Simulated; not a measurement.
# VCl2O2, PBE: a self-consistent calculation at fixed positions

Program: an electronic-structure code (development build), plane waves with its own PAW datasets. The cell is a crystal's, with a point defect. It was generated, and needn't be a real material.

## Input

Lengths are in Å, energies in eV and positions fractional. Keys for the starting density, mixing and convergence are left out.

```yaml
crystal:
  lattice:
    - [3.849323, -0.056841, 0.034582]
    - [-0.049623, 3.297212, -0.015284]
    - [0.072367, -0.036636, 7.530626]
  atoms:
    - { symbol: V, position: [0.040236, 0.490063, 0.120477] }
    - { symbol: Cl, position: [0.996282, 0.050814, 0.361527] }
    - { symbol: Cl, position: [0.545749, 0.440565, 0.65958] }
    - { symbol: O, position: [0.011634, 0.01284, 0.956945] }
    - { symbol: O, position: [0.494683, 0.495569, 0.060708] }
kpoints:
  mp_grid: { grid: [5, 6, 3], shift: [0.0, 0.5, 0.5] }
magnetization:
  spin_polarized: false
scf:
  occupations: { method: fermi_dirac }
  lower_state_search: "off"
hamiltonian:
  pseudopotentials: { kind: paw }
  xc: pbe
basis:
  ecutwfc: 420
```

## Result

- Free energy: -6205.6920 eV per cell, -1241.1384 eV per atom (its zero depends on the PAW datasets)
- Energy extrapolated to zero smearing: -6205.6221 eV per cell
- Valence electrons: 39
- k-points at the start of the run: 45
- Spin: not polarised

Electrons near each atom are the smooth valence density's integral over a sphere (radii in Å: V 1.40, Cl 1.28, O 0.95). The spheres may overlap, only waves up to 11 Å⁻¹ are summed, and the values aren't ionic charges.

| Atom | Electrons |
|---|---|
| V 1 | 12.52 |
| Cl 2 | 6.16 |
| Cl 3 | 5.88 |
| O 4 | 5.41 |
| O 5 | 5.52 |

Long-wave Fourier components of the smooth valence density, as its integral over the cell times exp(-iG·r), in electrons:

| h k l | d, Å | Re | Im |
|---|---|---|---|
| 0 0 1 | 7.529 | 12.0 | -8.07 |
| 1 0 0 | 3.848 | 9.22 | -1.56 |
| 0 0 2 | 3.765 | 5.67 | -9.82 |
| 1 0 1 | 3.452 | 3.44 | -12.1 |
| 1 0 -1 | 3.401 | 8.20 | 6.35 |
| 0 1 0 | 3.296 | -8.52 | -3.75 |
| 0 1 -1 | 3.030 | -5.99 | -2.51 |
| 0 1 1 | 3.009 | -6.18 | 3.63 |
| 1 0 2 | 2.716 | 0.28 | 2.13 |
| 1 0 -2 | 2.667 | 2.68 | -3.64 |
| 1 -1 0 | 2.541 | 5.46 | 1.63 |
| 0 0 3 | 2.510 | 4.32 | -7.11 |
| 0 1 -2 | 2.491 | 1.03 | -15.9 |
| 0 1 2 | 2.469 | 0.20 | 16.0 |

This state isn't known to be the ground state.
